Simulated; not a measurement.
# MnF3Tl, r2SCAN +U: a self-consistent calculation at fixed positions

Program: an electronic-structure code (development build), plane waves with its own PAW datasets. The cell is a known structure type with other elements put in, at an estimated volume. It was generated, and needn't be a real material.

## Input

Lengths are in Å, energies in eV and positions fractional. Keys for the starting density, mixing and convergence are left out.

```yaml
crystal:
  lattice:
    - [4.34262175, 0.0, 0.0]
    - [0.0, 4.34262175, 0.0]
    - [0.0, 0.0, 4.34262175]
  atoms:
    - { symbol: Mn, position: [0.0, 0.0, 0.0], spin: 5.0 }
    - { symbol: F, position: [0.5, 0.0, 0.0] }
    - { symbol: F, position: [0.0, 0.5, 0.0] }
    - { symbol: F, position: [0.0, 0.0, 0.5] }
    - { symbol: Tl, position: [0.5, 0.5, 0.5] }
kpoints:
  mp_grid: { grid: [4, 4, 4], shift: [0.0, 0.0, 0.0] }
magnetization:
  spin_polarized: true
scf:
  occupations: { method: fermi_dirac, width: 0.0225 }
hamiltonian:
  pseudopotentials: { kind: paw }
  xc: r2scan
  hubbard:
    projectors: all-electron-ortho-atomic
    sites: [{ species: Mn, l: d, u_eff: 6.37 }]
basis:
  ecutwfc: 500
```

## Result

- Free energy: -17795.1693 eV per cell, -3559.0339 eV per atom (its zero depends on the PAW datasets)
- Energy extrapolated to zero smearing: -17795.1693 eV per cell
- Valence electrons: 49
- k-points at the start of the run: 10
- Spin: collinear
- Total spin moment of the cell: about 5.0 μB

Electrons near each atom are the smooth valence density's integral over a sphere (radii in Å: Mn 1.40, F 0.96, Tl 1.40). The spheres may overlap, only waves up to 11 Å⁻¹ are summed, and the values aren't ionic charges. The spin moments are the program's own, from other spheres that don't overlap.

| Atom | Electrons | Spin moment, μB |
|---|---|---|
| Mn 1 | 13.86 | 4.37 |
| F 2 | 6.72 | 0.03 |
| F 3 | 6.72 | 0.03 |
| F 4 | 6.72 | 0.03 |
| Tl 5 | 11.09 | 0.00 |

Eigenvalues of the Hubbard occupation matrices (spin up; spin down):

- Mn 1 3d: 0.99 0.99 1.00 1.00 1.00; 0.01 0.01 0.01 0.05 0.05

Long-wave Fourier components of the smooth valence density, as its integral over the cell times exp(-iG·r), in electrons:

| h k l | d, Å | Re | Im |
|---|---|---|---|
| 0 0 1 | 4.343 | 9.15 | 0.00 |
| 0 1 0 | 4.343 | 9.15 | 0.00 |
| 1 0 0 | 4.343 | 9.15 | 0.00 |
| 0 1 1 | 3.071 | 11.9 | 0.00 |
| 0 1 -1 | 3.071 | 11.9 | 0.00 |
| 1 0 1 | 3.071 | 11.9 | 0.00 |
| 1 0 -1 | 3.071 | 11.9 | 0.00 |
| 1 1 0 | 3.071 | 11.9 | 0.00 |
| 1 -1 0 | 3.071 | 11.9 | 0.00 |
| 1 1 1 | 2.507 | -11.2 | 0.00 |
| 1 1 -1 | 2.507 | -11.2 | 0.00 |
| 1 -1 1 | 2.507 | -11.2 | 0.00 |
| 1 -1 -1 | 2.507 | -11.2 | 0.00 |
| 0 0 2 | 2.171 | 25.9 | 0.00 |

This state isn't known to be the ground state.
